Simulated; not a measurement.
# BBi2Te4, HSE06: a self-consistent calculation at fixed positions

Program: an electronic-structure code (development build), plane waves with its own PAW datasets. The cell is a known structure type with other elements put in, then strained and with its atoms displaced. It was generated, and needn't be a real material.

## Input

Lengths are in Å, energies in eV and positions fractional. Keys for the starting density, mixing and convergence are left out.

```yaml
crystal:
  lattice:
    - [2.151627, 3.73072, -0.014252]
    - [-2.164317, 3.738046, -0.013167]
    - [0.000816, -2.539403, 13.572948]
  atoms:
    - { symbol: B, position: [0.971754, 0.007607, 0.000394] }
    - { symbol: Bi, position: [0.428978, 0.464088, 0.275864] }
    - { symbol: Bi, position: [0.571518, 0.565208, 0.725276] }
    - { symbol: Te, position: [0.147673, 0.141173, 0.400074] }
    - { symbol: Te, position: [0.858659, 0.823845, 0.595119] }
    - { symbol: Te, position: [0.287799, 0.297822, 0.877851] }
    - { symbol: Te, position: [0.762905, 0.677617, 0.121495] }
kpoints:
  mp_grid: { grid: [3, 3, 1], shift: [0, 0, 0] }
magnetization:
  spin_polarized: false
scf:
  occupations: { method: fermi_dirac, width: 0.1368 }
hamiltonian:
  pseudopotentials: { kind: paw }
  xc: hse06
basis:
  ecutwfc: 420
```

## Result

The hybrid ran on the mesh above. Its free energy and density were then corrected to a 5×5×2 mesh, by adding the change that a PBE run showed between the two meshes.

- Free energy: -52891.0078 eV per cell, -7555.8583 eV per atom (its zero depends on the PAW datasets)
- Valence electrons: 97
- k-points at the start of the run: 5
- Spin: not polarised

Electrons near each atom are the smooth valence density's integral over a sphere (radii in Å: B 1.15, Bi 1.40, Te 1.40). The spheres may overlap, only waves up to 11 Å⁻¹ are summed, and the values aren't ionic charges.

| Atom | Electrons |
|---|---|
| B 1 | 1.93 |
| Bi 2 | 12.70 |
| Bi 3 | 12.67 |
| Te 4 | 14.07 |
| Te 5 | 14.05 |
| Te 6 | 13.98 |
| Te 7 | 13.99 |

Long-wave Fourier components of the smooth valence density, as its integral over the cell times exp(-iG·r), in electrons:

| h k l | d, Å | Re | Im |
|---|---|---|---|
| 0 0 1 | 13.563 | -4.68 | -0.32 |
| 0 0 2 | 6.782 | -11.2 | 0.45 |
| 0 0 3 | 4.521 | 2.06 | 0.09 |
| 0 1 0 | 3.725 | -12.6 | 2.24 |
| 1 1 -1 | 3.721 | -3.22 | 3.51 |
| 1 0 0 | 3.714 | -3.72 | 0.29 |
| 0 1 -1 | 3.683 | -8.80 | -2.23 |
| 1 0 -1 | 3.673 | -4.89 | 2.95 |
| 1 1 0 | 3.668 | -11.6 | -0.09 |
| 1 1 -2 | 3.514 | -19.7 | -1.11 |
| 0 1 1 | 3.509 | -12.9 | -1.60 |
| 1 0 1 | 3.498 | -10.7 | -1.75 |
| 0 1 -2 | 3.404 | -16.4 | -3.72 |
| 1 0 -2 | 3.397 | -17.3 | 4.24 |

This state isn't known to be the ground state.
